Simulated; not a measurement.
# Ca8S7, r2SCAN: a self-consistent calculation at fixed positions

Program: an electronic-structure code (development build), plane waves with its own PAW datasets. The cell is a crystal's, with a point defect. It was generated, and needn't be a real material.

## Input

Lengths are in Å, energies in eV and positions fractional. Keys for the starting density, mixing and convergence are left out.

```yaml
crystal:
  lattice:
    - [0.0, 5.74000018, 5.74000018]
    - [5.74000018, 0.0, 5.74000018]
    - [5.74000018, 5.74000018, 0.0]
  atoms:
    - { symbol: Ca, position: [0.0, 0.0, 0.0] }
    - { symbol: Ca, position: [0.0, 0.0, 0.5], spin: 0.1667 }
    - { symbol: Ca, position: [0.0, 0.5, 0.0], spin: 0.1667 }
    - { symbol: Ca, position: [0.0, 0.5, 0.5], spin: 0.1667 }
    - { symbol: Ca, position: [0.5, 0.0, 0.0], spin: 0.1667 }
    - { symbol: Ca, position: [0.5, 0.0, 0.5], spin: 0.1667 }
    - { symbol: Ca, position: [0.5, 0.5, 0.0], spin: 0.1667 }
    - { symbol: Ca, position: [0.5, 0.5, 0.5] }
    - { symbol: S, position: [0.25, 0.25, 0.25] }
    - { symbol: S, position: [0.25, 0.25, 0.75] }
    - { symbol: S, position: [0.25, 0.75, 0.25] }
    - { symbol: S, position: [0.25, 0.75, 0.75] }
    - { symbol: S, position: [0.75, 0.25, 0.25] }
    - { symbol: S, position: [0.75, 0.25, 0.75] }
    - { symbol: S, position: [0.75, 0.75, 0.25] }
kpoints:
  mp_grid: { grid: [3, 3, 3], shift: [0.0, 0.0, 0.0] }
magnetization:
  spin_polarized: true
scf:
  occupations: { method: fermi_dirac }
hamiltonian:
  pseudopotentials: { kind: paw }
  xc: r2scan
basis:
  ecutwfc: 500
total_charge: 1
```

## Result

- Free energy: -20955.4485 eV per cell, -1397.0299 eV per atom (its zero depends on the PAW datasets)
- Energy extrapolated to zero smearing: -20955.4457 eV per cell
- Valence electrons: 121
- k-points at the start of the run: 4
- Spin: collinear
- Total spin moment of the cell: about 1.0 μB

Electrons near each atom are the smooth valence density's integral over a sphere (radii in Å: Ca 1.40, S 1.32). The spheres may overlap, only waves up to 11 Å⁻¹ are summed, and the values aren't ionic charges. The spin moments are the program's own, from other spheres that don't overlap.

| Atom | Electrons | Spin moment, μB |
|---|---|---|
| Ca 1 | 8.39 | 0.00 |
| Ca 2 | 8.36 | 0.02 |
| Ca 3 | 8.36 | 0.02 |
| Ca 4 | 8.36 | 0.02 |
| Ca 5 | 8.36 | 0.02 |
| Ca 6 | 8.36 | 0.02 |
| Ca 7 | 8.36 | 0.02 |
| Ca 8 | 8.39 | 0.00 |
| S 9 | 5.38 | 0.00 |
| S 10 | 5.38 | 0.01 |
| S 11 | 5.38 | 0.01 |
| S 12 | 5.38 | 0.01 |
| S 13 | 5.38 | 0.01 |
| S 14 | 5.38 | 0.01 |
| S 15 | 5.38 | 0.01 |

Long-wave Fourier components of the smooth valence density, as its integral over the cell times exp(-iG·r), in electrons:

| h k l | d, Å | Re | Im |
|---|---|---|---|
| 0 1 0 | 6.628 | 0.00 | -5.35 |
| 1 0 0 | 6.628 | 0.00 | -5.35 |
| 0 0 1 | 6.628 | 0.00 | -5.35 |
| 1 1 1 | 6.628 | 0.00 | 5.35 |
| 0 1 1 | 5.740 | 5.09 | 0.00 |
| 1 0 1 | 5.740 | 5.09 | 0.00 |
| 1 1 0 | 5.740 | 5.09 | 0.00 |
| 0 1 -1 | 4.059 | -3.97 | 0.00 |
| 1 0 -1 | 4.059 | -3.97 | 0.00 |
| 1 -1 0 | 4.059 | -3.97 | 0.00 |
| 1 1 2 | 4.059 | -3.97 | 0.00 |
| 1 2 1 | 4.059 | -3.97 | 0.00 |
| 2 1 1 | 4.059 | -3.97 | 0.00 |
| 1 -1 1 | 3.461 | 0.00 | -3.30 |

This state isn't known to be the ground state.
